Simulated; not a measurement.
# Hf2Sb4Ba2, a composed functional: a self-consistent calculation at fixed positions

Program: an electronic-structure code (development build), plane waves with its own PAW datasets. The cell is a known structure type with other elements put in, at an estimated volume. It was generated, and needn't be a real material.

## Input

Lengths are in Å, energies in eV and positions fractional. Keys for the starting density, mixing and convergence are left out.

```yaml
crystal:
  lattice:
    - [0.0, 4.560529, 0.0]
    - [4.560529, 0.0, 0.0]
    - [2.280264, 2.280264, -12.252017]
  atoms:
    - { symbol: Hf, position: [0.75, 0.25, 0.5] }
    - { symbol: Hf, position: [0.25, 0.75, 0.5] }
    - { symbol: Sb, position: [0.5, 0.0, 0.0] }
    - { symbol: Sb, position: [0.0, 0.5, 0.0] }
    - { symbol: Sb, position: [0.3179, 0.3179, 0.3642] }
    - { symbol: Sb, position: [0.6821, 0.6821, 0.6358] }
    - { symbol: Ba, position: [0.1123, 0.1123, 0.7754] }
    - { symbol: Ba, position: [0.8877, 0.8877, 0.2246] }
kpoints:
  mp_grid: { grid: [3, 3, 1], shift: [0, 0, 0] }
magnetization:
  spin_polarized: false
scf:
  occupations: { method: fermi_dirac }
hamiltonian:
  pseudopotentials: { kind: paw }
  xc:
    exchange: pbe
    correlation: pbe
    exx: { coeff: 0.142, omega: 0.22 }
basis:
  ecutwfc: 420
```

## Result

The hybrid ran on the mesh above. Its free energy and density were then corrected to a 4×4×2 mesh, by adding the change that a PBE run showed between the two meshes.

- Free energy: -69300.2361 eV per cell, -8662.5295 eV per atom (its zero depends on the PAW datasets)
- Valence electrons: 132
- k-points at the start of the run: 4
- Spin: not polarised

Electrons near each atom are the smooth valence density's integral over a sphere (radii in Å: Hf 1.40, Sb 1.40, Ba 1.40). The spheres may overlap, only waves up to 11 Å⁻¹ are summed, and the values aren't ionic charges.

| Atom | Electrons |
|---|---|
| Hf 1 | 24.01 |
| Hf 2 | 24.01 |
| Sb 3 | 13.02 |
| Sb 4 | 13.02 |
| Sb 5 | 13.40 |
| Sb 6 | 13.40 |
| Ba 7 | 7.37 |
| Ba 8 | 7.37 |

Long-wave Fourier components of the smooth valence density, as its integral over the cell times exp(-iG·r), in electrons:

| h k l | d, Å | Re | Im |
|---|---|---|---|
| 0 0 1 | 12.252 | -37.6 | 0.00 |
| 0 0 2 | 6.126 | 54.9 | 0.00 |
| 0 1 0 | 4.484 | -0.71 | 0.00 |
| 0 1 1 | 4.484 | -0.71 | 0.00 |
| 1 0 0 | 4.484 | -0.71 | 0.00 |
| 1 0 1 | 4.484 | -0.71 | 0.00 |
| 0 0 3 | 4.084 | -5.71 | 0.00 |
| 0 1 2 | 3.982 | 15.4 | 0.00 |
| 0 1 -1 | 3.982 | 15.4 | 0.00 |
| 1 0 2 | 3.982 | 15.4 | 0.00 |
| 1 0 -1 | 3.982 | 15.4 | 0.00 |
| 0 1 -2 | 3.339 | -23.9 | 0.00 |
| 1 0 -2 | 3.339 | -23.9 | 0.00 |
| 0 1 3 | 3.339 | -23.8 | 0.00 |

This state isn't known to be the ground state.
